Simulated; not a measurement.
# Ru2Zn6, PBE: a self-consistent calculation at fixed positions

Program: an electronic-structure code (development build), plane waves with its own PAW datasets. The cell is strained, with displaced atoms. It was generated, and needn't be a real material.

## Input

Lengths are in Å, energies in eV and positions fractional. Keys for the starting density, mixing and convergence are left out.

```yaml
crystal:
  lattice:
    - [0.03801, 3.822207, -0.054767]
    - [3.665344, 0.03801, -0.167476]
    - [2.197184, 2.043094, -8.031575]
  atoms:
    - { symbol: Ru, position: [0.153073, 0.075981, 0.758211] }
    - { symbol: Ru, position: [0.93781, 0.900733, 0.242435] }
    - { symbol: Zn, position: [0.518393, 0.024289, 0.997802] }
    - { symbol: Zn, position: [0.982263, 0.480797, 0.007312] }
    - { symbol: Zn, position: [0.756636, 0.264279, 0.495637] }
    - { symbol: Zn, position: [0.287569, 0.724545, 0.497155] }
    - { symbol: Zn, position: [0.61719, 0.618153, 0.747343] }
    - { symbol: Zn, position: [0.358654, 0.375365, 0.261505] }
kpoints:
  mp_grid: { grid: [5, 5, 3], shift: [0.5, 0.0, 0.5] }
magnetization:
  spin_polarized: false
scf:
  occupations: { method: gaussian, width: 0.0157 }
  lower_state_search: "off"
hamiltonian:
  pseudopotentials: { kind: paw }
  xc: pbe
basis:
  ecutwfc: 420
```

## Result

- Free energy: -31671.6429 eV per cell, -3958.9554 eV per atom (its zero depends on the PAW datasets)
- Energy extrapolated to zero smearing: -31671.6423 eV per cell
- Valence electrons: 104
- k-points at the start of the run: 38
- Spin: not polarised

Electrons near each atom are the smooth valence density's integral over a sphere (radii in Å: Ru 1.40, Zn 1.40). The spheres may overlap, only waves up to 11 Å⁻¹ are summed, and the values aren't ionic charges.

| Atom | Electrons |
|---|---|
| Ru 1 | 15.14 |
| Ru 2 | 15.23 |
| Zn 3 | 11.55 |
| Zn 4 | 11.65 |
| Zn 5 | 11.55 |
| Zn 6 | 11.53 |
| Zn 7 | 11.57 |
| Zn 8 | 11.64 |

Long-wave Fourier components of the smooth valence density, as the integral over the cell of the density times exp(-iG·r), in electrons:

| h k l | d, Å | Re | Im |
|---|---|---|---|
| 0 0 1 | 7.894 | 0.43 | -0.85 |
| 0 0 2 | 3.947 | -4.41 | 1.41 |
| 1 0 1 | 3.737 | 3.55 | -3.65 |
| 1 0 0 | 3.691 | 2.49 | -3.66 |
| 0 1 1 | 3.631 | 2.68 | -0.86 |
| 0 1 0 | 3.493 | 3.25 | -1.45 |
| 0 1 2 | 3.135 | -4.63 | -3.09 |
| 1 0 2 | 3.133 | -2.64 | 5.51 |
| 1 0 -1 | 3.053 | 3.30 | 6.79 |
| 0 1 -1 | 2.884 | 5.15 | -2.81 |
| 1 1 1 | 2.665 | 0.67 | -0.64 |
| 0 0 3 | 2.631 | -0.52 | -1.96 |
| 1 -1 0 | 2.617 | 0.58 | -2.60 |
| 1 1 2 | 2.592 | -5.01 | 0.68 |

This state isn't known to be the ground state.
